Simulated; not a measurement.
# Br6TeK2, PBE: a self-consistent calculation at fixed positions

Program: an electronic-structure code (development build), plane waves with its own PAW datasets. The cell is strained, with displaced atoms. It was generated, and needn't be a real material.

## Input

Lengths are in Å, energies in eV and positions fractional. Keys for the starting density, mixing and convergence are left out.

```yaml
crystal:
  lattice:
    - [-0.231581, 5.350057, 5.387168]
    - [5.301533, -0.154788, 5.310376]
    - [5.252737, 5.224469, -0.105993]
  atoms:
    - { symbol: Br, position: [0.765553, 0.264539, 0.23436], spin: 0.1111 }
    - { symbol: Br, position: [0.255769, 0.761575, 0.244849], spin: 0.1111 }
    - { symbol: Br, position: [0.26781, 0.742224, 0.751353], spin: 0.1111 }
    - { symbol: Br, position: [0.761446, 0.264245, 0.737606], spin: 0.1111 }
    - { symbol: Br, position: [0.241722, 0.270545, 0.750209], spin: 0.1111 }
    - { symbol: Br, position: [0.760078, 0.768787, 0.240604], spin: 0.1111 }
    - { symbol: Te, position: [0.989905, 0.989416, 0.003308], spin: 0.1111 }
    - { symbol: K, position: [0.256675, 0.252121, 0.237675], spin: 0.1111 }
    - { symbol: K, position: [0.746683, 0.754126, 0.749639], spin: 0.1111 }
kpoints:
  mp_grid: { grid: [3, 3, 3], shift: [0.5, 0.5, 0.0] }
magnetization:
  spin_polarized: true
scf:
  occupations: { method: fermi_dirac, width: 0.0776 }
hamiltonian:
  pseudopotentials: { kind: paw }
  xc: pbe
basis:
  ecutwfc: 420
total_charge: 1.0
```

## Result

- Free energy: -26765.8329 eV per cell, -2973.9814 eV per atom (its zero depends on the PAW datasets)
- Energy extrapolated to zero smearing: -26765.7687 eV per cell
- Valence electrons: 75
- k-points at the start of the run: 14
- Spin: collinear, with every site's spin moment under 0.01 μB

Electrons near each atom are the smooth valence density's integral over a sphere (radii in Å: Br 1.40, Te 1.40, K 1.40). The spheres may overlap, only waves up to 11 Å⁻¹ are summed, and the values aren't ionic charges.

| Atom | Electrons |
|---|---|
| Br 1 | 5.97 |
| Br 2 | 5.97 |
| Br 3 | 5.96 |
| Br 4 | 5.98 |
| Br 5 | 5.94 |
| Br 6 | 6.07 |
| Te 7 | 13.85 |
| K 8 | 7.76 |
| K 9 | 7.76 |

Long-wave Fourier components of the smooth valence density, as its integral over the cell times exp(-iG·r), in electrons:

| h k l | d, Å | Re | Im |
|---|---|---|---|
| 1 0 0 | 6.385 | 14.0 | 0.72 |
| 0 1 0 | 6.266 | 12.7 | 0.78 |
| 0 0 1 | 6.189 | 14.8 | -0.15 |
| 1 1 1 | 6.029 | 13.4 | 1.25 |
| 1 1 0 | 5.399 | 9.12 | 0.71 |
| 0 1 1 | 5.385 | 9.16 | -1.24 |
| 1 0 1 | 5.359 | 9.14 | -0.27 |
| 1 -1 0 | 3.902 | 14.8 | 1.50 |
| 1 0 -1 | 3.880 | 14.8 | 0.96 |
| 0 1 -1 | 3.817 | 14.7 | 2.07 |
| 2 1 1 | 3.791 | 14.6 | 2.34 |
| 1 2 1 | 3.749 | 14.6 | 3.13 |
| 1 1 2 | 3.703 | 14.5 | 1.48 |
| 1 -1 -1 | 3.324 | 11.8 | 0.21 |

This state isn't known to be the ground state.
